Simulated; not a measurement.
# C4K2Ni2, PBE: a self-consistent calculation at fixed positions

Program: an electronic-structure code (development build), plane waves with its own PAW datasets. The cell is a known structure type with other elements put in, at an estimated volume. It was generated, and needn't be a real material.

## Input

Lengths are in Å, energies in eV and positions fractional. Keys for the starting density, mixing and convergence are left out.

```yaml
crystal:
  lattice:
    - [4.844074, 0.0, 0.0]
    - [0.0, 4.844074, 0.0]
    - [0.0, 0.0, 7.505957]
  atoms:
    - { symbol: C, position: [0.1223, 0.5, 0.5] }
    - { symbol: C, position: [0.5, 0.1223, 0.0] }
    - { symbol: C, position: [0.8777, 0.5, 0.5] }
    - { symbol: C, position: [0.5, 0.8777, 0.0] }
    - { symbol: K, position: [0.0, 0.0, 0.25] }
    - { symbol: K, position: [0.0, 0.0, 0.75] }
    - { symbol: Ni, position: [0.5, 0.5, 0.0], spin: 2, spin_axis: [0.0, 0.0, 1.0] }
    - { symbol: Ni, position: [0.5, 0.5, 0.5], spin: -2, spin_axis: [0.0, 0.0, 1.0] }
kpoints:
  mp_grid: { grid: [4, 4, 3], shift: [0.5, 0.5, 0.0] }
magnetization:
  noncollinear: true
  spin_orbit: false
scf:
  occupations: { method: fermi_dirac, width: 0.072 }
hamiltonian:
  pseudopotentials: { kind: paw }
  xc: pbe
basis:
  ecutwfc: 420
```

## Result

- Free energy: -15754.4624 eV per cell, -1969.3078 eV per atom (its zero depends on the PAW datasets)
- Energy extrapolated to zero smearing: -15754.4016 eV per cell
- Valence electrons: 70
- k-points at the start of the run: 48 (the crystal's symmetry wasn't imposed)
- Spin: spinor wavefunctions
- Total spin moment of the cell: about (0.0, 0.0, -2.0) μB

Electrons near each atom are the smooth valence density's integral over a sphere (radii in Å: C 1.06, K 1.40, Ni 1.38). The spheres may overlap, only waves up to 11 Å⁻¹ are summed, and the values aren't ionic charges. The spin moments are the program's own, under a smooth weight round each atom that overlaps its neighbours', so an atom can show some of a neighbour's spin and they needn't add up to the total.

| Atom | Electrons | Spin moment (x, y, z), μB |
|---|---|---|
| C 1 | 4.52 | 0.00, 0.00, -0.12 |
| C 2 | 4.52 | 0.00, 0.00, -0.12 |
| C 3 | 4.52 | 0.00, 0.00, -0.12 |
| C 4 | 4.52 | 0.00, 0.00, -0.12 |
| K 5 | 7.81 | 0.00, 0.00, 0.00 |
| K 6 | 7.81 | 0.00, 0.00, 0.00 |
| Ni 7 | 17.91 | 0.00, 0.00, -0.87 |
| Ni 8 | 17.91 | 0.00, 0.00, -0.87 |

Long-wave Fourier components of the smooth valence density, as its integral over the cell times exp(-iG·r), in electrons:

| h k l | d, Å | Re | Im |
|---|---|---|---|
| 0 1 0 | 4.844 | -20.1 | 0.00 |
| 1 0 0 | 4.844 | -20.1 | 0.00 |
| 0 1 1 | 4.070 | 10.5 | 0.00 |
| 0 1 -1 | 4.070 | 10.5 | 0.00 |
| 1 0 1 | 4.070 | -10.5 | 0.00 |
| 1 0 -1 | 4.070 | -10.5 | 0.00 |
| 0 0 2 | 3.753 | 29.3 | 0.00 |
| 1 1 0 | 3.425 | 32.2 | 0.00 |
| 1 -1 0 | 3.425 | 32.2 | 0.00 |
| 0 1 2 | 2.967 | -38.3 | 0.00 |
| 0 1 -2 | 2.967 | -38.3 | 0.00 |
| 1 0 2 | 2.967 | -38.3 | 0.00 |
| 1 0 -2 | 2.967 | -38.3 | 0.00 |
| 1 1 2 | 2.530 | 10.8 | 0.00 |

This state isn't known to be the ground state.
